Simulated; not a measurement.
# Ga2Na2I4K4, PBE with spin-orbit coupling: a self-consistent calculation at fixed positions

Program: an electronic-structure code (development build), plane waves with its own PAW datasets. The cell is a known structure type with other elements put in, then strained and with its atoms displaced. It was generated, and needn't be a real material.

## Input

Lengths are in Å, energies in eV and positions fractional. Keys for the starting density, mixing and convergence are left out.

```yaml
crystal:
  lattice:
    - [-0.053429, -0.094744, 7.200316]
    - [7.147055, 0.001752, -0.055198]
    - [3.602161, 7.840491, -3.734993]
  atoms:
    - { symbol: Ga, position: [0.7481, 0.528266, 0.999393] }
    - { symbol: Ga, position: [0.230046, 0.467378, 0.970006] }
    - { symbol: Na, position: [0.187596, 0.998579, 0.980683] }
    - { symbol: Na, position: [0.729998, 0.033752, 0.982974] }
    - { symbol: I, position: [0.530432, 0.630475, 0.187948] }
    - { symbol: I, position: [0.385176, 0.385909, 0.780679] }
    - { symbol: I, position: [0.919976, 0.788161, 0.820454] }
    - { symbol: I, position: [0.089977, 0.259582, 0.202137] }
    - { symbol: K, position: [0.828445, 0.335353, 0.678367] }
    - { symbol: K, position: [0.182878, 0.576651, 0.361716] }
    - { symbol: K, position: [0.648694, 0.119423, 0.321461] }
    - { symbol: K, position: [0.333254, 0.980199, 0.649526] }
kpoints:
  mp_grid: { grid: [3, 3, 3], shift: [0.5, 0.5, 0.0] }
magnetization:
  noncollinear: true
  spin_orbit: true
scf:
  occupations: { method: fermi_dirac }
hamiltonian:
  pseudopotentials: { kind: paw_fr }
  xc: pbe
basis:
  ecutwfc: 420
```

## Result

- Free energy: -46755.4542 eV per cell, -3896.2878 eV per atom (its zero depends on the PAW datasets)
- Energy extrapolated to zero smearing: -46755.3426 eV per cell
- Valence electrons: 148
- k-points at the start of the run: 14
- Spin: spinor wavefunctions, with every site's spin moment under 0.01 μB

Electrons near each atom are the smooth valence density's integral over a sphere (radii in Å: Ga 1.40, Na 1.40, I 1.40, K 1.40). The spheres may overlap, only waves up to 11 Å⁻¹ are summed, and the values aren't ionic charges.

| Atom | Electrons |
|---|---|
| Ga 1 | 12.00 |
| Ga 2 | 12.08 |
| Na 3 | 8.36 |
| Na 4 | 8.31 |
| I 5 | 15.12 |
| I 6 | 15.18 |
| I 7 | 15.21 |
| I 8 | 15.21 |
| K 9 | 7.85 |
| K 10 | 7.88 |
| K 11 | 7.83 |
| K 12 | 7.83 |

Long-wave Fourier components of the smooth valence density, as its integral over the cell times exp(-iG·r), in electrons:

| h k l | d, Å | Re | Im |
|---|---|---|---|
| 0 0 1 | 7.790 | 44.3 | 4.62 |
| 1 0 -1 | 6.602 | 5.81 | -1.19 |
| 0 1 1 | 6.496 | -16.4 | 9.25 |
| 0 1 0 | 6.495 | -23.5 | -8.55 |
| 1 0 0 | 6.468 | 1.63 | -7.89 |
| 1 -1 -1 | 5.110 | -7.26 | -3.68 |
| 1 1 0 | 5.033 | -2.23 | 5.77 |
| 1 -1 -2 | 4.311 | -22.3 | -8.83 |
| 1 0 -2 | 4.266 | 4.91 | -3.94 |
| 1 1 -1 | 4.264 | 22.4 | 0.08 |
| 1 -1 0 | 4.236 | 19.9 | 9.45 |
| 0 1 2 | 4.202 | -2.72 | 6.90 |
| 0 1 -1 | 4.201 | -7.47 | -0.47 |
| 1 1 1 | 4.192 | -27.9 | -1.26 |

This state isn't known to be the ground state.
